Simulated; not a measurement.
# Y8Ge8Pd8, r2SCAN: a self-consistent calculation at fixed positions

Program: an electronic-structure code (development build), plane waves with its own PAW datasets. The cell is disordered. It was generated, and needn't be a real material.

## Input

Lengths are in Å, energies in eV and positions fractional. Keys for the starting density, mixing and convergence are left out.

```yaml
crystal:
  lattice:
    - [8.136982, -0.370514, -0.006827]
    - [-0.06481, 8.087707, -0.763962]
    - [-1.963283, -0.682531, 7.754434]
  atoms:
    - { symbol: "Y", position: [0.778332, 0.370342, 0.952801] }
    - { symbol: "Y", position: [0.810871, 0.791323, 0.238337] }
    - { symbol: "Y", position: [0.276592, 0.436274, 0.674342] }
    - { symbol: "Y", position: [0.68115, 0.529372, 0.451458] }
    - { symbol: "Y", position: [0.890246, 0.202029, 0.294115] }
    - { symbol: "Y", position: [0.168808, 0.302397, 0.9796] }
    - { symbol: "Y", position: [0.292491, 0.179058, 0.339395] }
    - { symbol: "Y", position: [0.787935, 0.974637, 0.907574] }
    - { symbol: Ge, position: [0.141093, 0.969734, 0.013584] }
    - { symbol: Ge, position: [0.167456, 0.853484, 0.318384] }
    - { symbol: Ge, position: [0.258261, 0.783479, 0.684591] }
    - { symbol: Ge, position: [0.056553, 0.590757, 0.141473] }
    - { symbol: Ge, position: [0.459174, 0.184313, 0.809649] }
    - { symbol: Ge, position: [0.827642, 0.036375, 0.586179] }
    - { symbol: Ge, position: [0.597588, 0.03844, 0.341375] }
    - { symbol: Ge, position: [0.265116, 0.605307, 0.407746] }
    - { symbol: Pd, position: [0.913465, 0.649476, 0.820213] }
    - { symbol: Pd, position: [0.533186, 0.235268, 0.135402] }
    - { symbol: Pd, position: [0.587643, 0.654367, 0.790573] }
    - { symbol: Pd, position: [0.924785, 0.343704, 0.658345] }
    - { symbol: Pd, position: [0.452217, 0.950634, 0.561514] }
    - { symbol: Pd, position: [0.45625, 0.75063, 0.272177] }
    - { symbol: Pd, position: [0.239325, 0.690422, 0.962497] }
    - { symbol: Pd, position: [0.491156, 0.516569, 0.029389] }
kpoints:
  mp_grid: { grid: [3, 3, 3], shift: [0.0, 0.0, 0.0] }
magnetization:
  spin_polarized: false
scf:
  occupations: { method: methfessel_paxton, width: 0.0179 }
  lower_state_search: "off"
hamiltonian:
  pseudopotentials: { kind: paw }
  xc: r2scan
basis:
  ecutwfc: 500
```

## Result

- Free energy: -121191.2136 eV per cell, -5049.6339 eV per atom (its zero depends on the PAW datasets)
- Energy extrapolated to zero smearing: -121191.2135 eV per cell
- Valence electrons: 344
- k-points at the start of the run: 14
- Spin: not polarised

Electrons near each atom are the smooth valence density's integral over a sphere (radii in Å: Y 1.40, Ge 1.40, Pd 1.40). The spheres may overlap, only waves up to 11 Å⁻¹ are summed, and the values aren't ionic charges.

| Atom | Electrons |
|---|---|
| Y 1 | 9.03 |
| Y 2 | 8.98 |
| Y 3 | 9.06 |
| Y 4 | 8.74 |
| Y 5 | 8.98 |
| Y 6 | 9.01 |
| Y 7 | 9.05 |
| Y 8 | 8.98 |
| Ge 9 | 13.04 |
| Ge 10 | 13.32 |
| Ge 11 | 12.98 |
| Ge 12 | 13.43 |
| Ge 13 | 13.10 |
| Ge 14 | 13.03 |
| Ge 15 | 13.38 |
| Ge 16 | 13.34 |
| Pd 17 | 17.40 |
| Pd 18 | 17.51 |
| Pd 19 | 17.33 |
| Pd 20 | 17.49 |
| Pd 21 | 17.52 |
| Pd 22 | 17.63 |
| Pd 23 | 17.63 |
| Pd 24 | 17.52 |

Long-wave Fourier components of the smooth valence density, as its integral over the cell times exp(-iG·r), in electrons:

| h k l | d, Å | Re | Im |
|---|---|---|---|
| 0 1 0 | 7.961 | -10.1 | 33.7 |
| 1 0 0 | 7.866 | -29.9 | -19.6 |
| 0 0 1 | 7.646 | 20.6 | 1.22 |
| 1 0 -1 | 6.350 | 21.6 | -21.7 |
| 0 1 -1 | 6.135 | -35.8 | 19.9 |
| 1 -1 0 | 5.896 | -42.3 | 5.00 |
| 1 1 0 | 5.336 | 23.8 | 5.62 |
| 1 1 -1 | 5.168 | 1.33 | 36.1 |
| 0 1 1 | 5.051 | -30.4 | -18.5 |
| 1 0 1 | 4.895 | -7.43 | 7.33 |
| 1 -1 -1 | 4.782 | 30.9 | -38.3 |
| 1 -1 1 | 4.563 | 26.4 | -29.1 |
| 0 2 0 | 3.981 | -14.3 | -30.3 |
| 2 0 0 | 3.933 | 6.68 | 11.8 |

This state isn't known to be the ground state.
